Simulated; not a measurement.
# Cl6Tl2Pb2, PBE: a self-consistent calculation at fixed positions

Program: an electronic-structure code (development build), plane waves with its own PAW datasets. The cell is a known structure type with other elements put in, then strained and with its atoms displaced. It was generated, and needn't be a real material.

## Input

Lengths are in Å, energies in eV and positions fractional. Keys for the starting density, mixing and convergence are left out.

```yaml
crystal:
  lattice:
    - [4.112411, 0.023734, 0.009834]
    - [2.018014, -6.506464, -0.012693]
    - [-0.025211, -0.028056, -10.25144]
  atoms:
    - { symbol: Cl, position: [0.933949, 0.157529, 0.751972] }
    - { symbol: Cl, position: [0.090451, 0.85162, 0.247342] }
    - { symbol: Tl, position: [0.228386, 0.505259, 0.752749] }
    - { symbol: Tl, position: [0.761904, 0.506497, 0.243911] }
    - { symbol: Cl, position: [0.644232, 0.714432, 0.944874] }
    - { symbol: Cl, position: [0.359349, 0.2957, 0.448691] }
    - { symbol: Cl, position: [0.358854, 0.283843, 0.056222] }
    - { symbol: Cl, position: [0.641282, 0.712534, 0.558578] }
    - { symbol: Pb, position: [0.998559, 0.997676, 0.005312] }
    - { symbol: Pb, position: [0.005201, 0.990166, 0.504268] }
kpoints:
  mp_grid: { grid: [5, 3, 2], shift: [0.5, 0.0, 0.0] }
magnetization:
  spin_polarized: false
scf:
  occupations: { method: fermi_dirac }
  lower_state_search: "off"
hamiltonian:
  pseudopotentials: { kind: paw }
  xc: pbe
basis:
  ecutwfc: 420
```

## Result

- Free energy: -53188.5794 eV per cell, -5318.8579 eV per atom (its zero depends on the PAW datasets)
- Energy extrapolated to zero smearing: -53188.5794 eV per cell
- Valence electrons: 96
- k-points at the start of the run: 16
- Spin: not polarised

Electrons near each atom are the smooth valence density's integral over a sphere (radii in Å: Cl 1.28, Tl 1.40, Pb 1.40). The spheres may overlap, only waves up to 11 Å⁻¹ are summed, and the values aren't ionic charges.

| Atom | Electrons |
|---|---|
| Cl 1 | 6.23 |
| Cl 2 | 6.25 |
| Tl 3 | 11.15 |
| Tl 4 | 11.15 |
| Cl 5 | 6.21 |
| Cl 6 | 6.19 |
| Cl 7 | 6.21 |
| Cl 8 | 6.21 |
| Pb 9 | 11.89 |
| Pb 10 | 11.85 |

Long-wave Fourier components of the smooth valence density, as the integral over the cell of the density times exp(-iG·r), in electrons:

| h k l | d, Å | Re | Im |
|---|---|---|---|
| 0 0 1 | 10.251 | 0.84 | 0.17 |
| 0 1 0 | 6.518 | 2.68 | 1.53 |
| 0 1 1 | 5.514 | 1.87 | -0.76 |
| 0 1 -1 | 5.487 | -1.84 | -0.12 |
| 0 0 2 | 5.126 | 7.34 | -2.19 |
| 0 1 2 | 4.040 | 27.7 | -0.85 |
| 0 1 -2 | 4.019 | 27.2 | 0.90 |
| 1 0 0 | 3.935 | 16.7 | -0.75 |
| 1 1 0 | 3.909 | 13.5 | -0.20 |
| 1 0 -1 | 3.681 | -7.32 | -0.06 |
| 1 0 1 | 3.666 | 7.80 | 1.32 |
| 1 1 -1 | 3.656 | 7.33 | 0.12 |
| 1 1 1 | 3.649 | -7.89 | -0.93 |
| 0 0 3 | 3.417 | -1.77 | 0.03 |

This state isn't known to be the ground state.
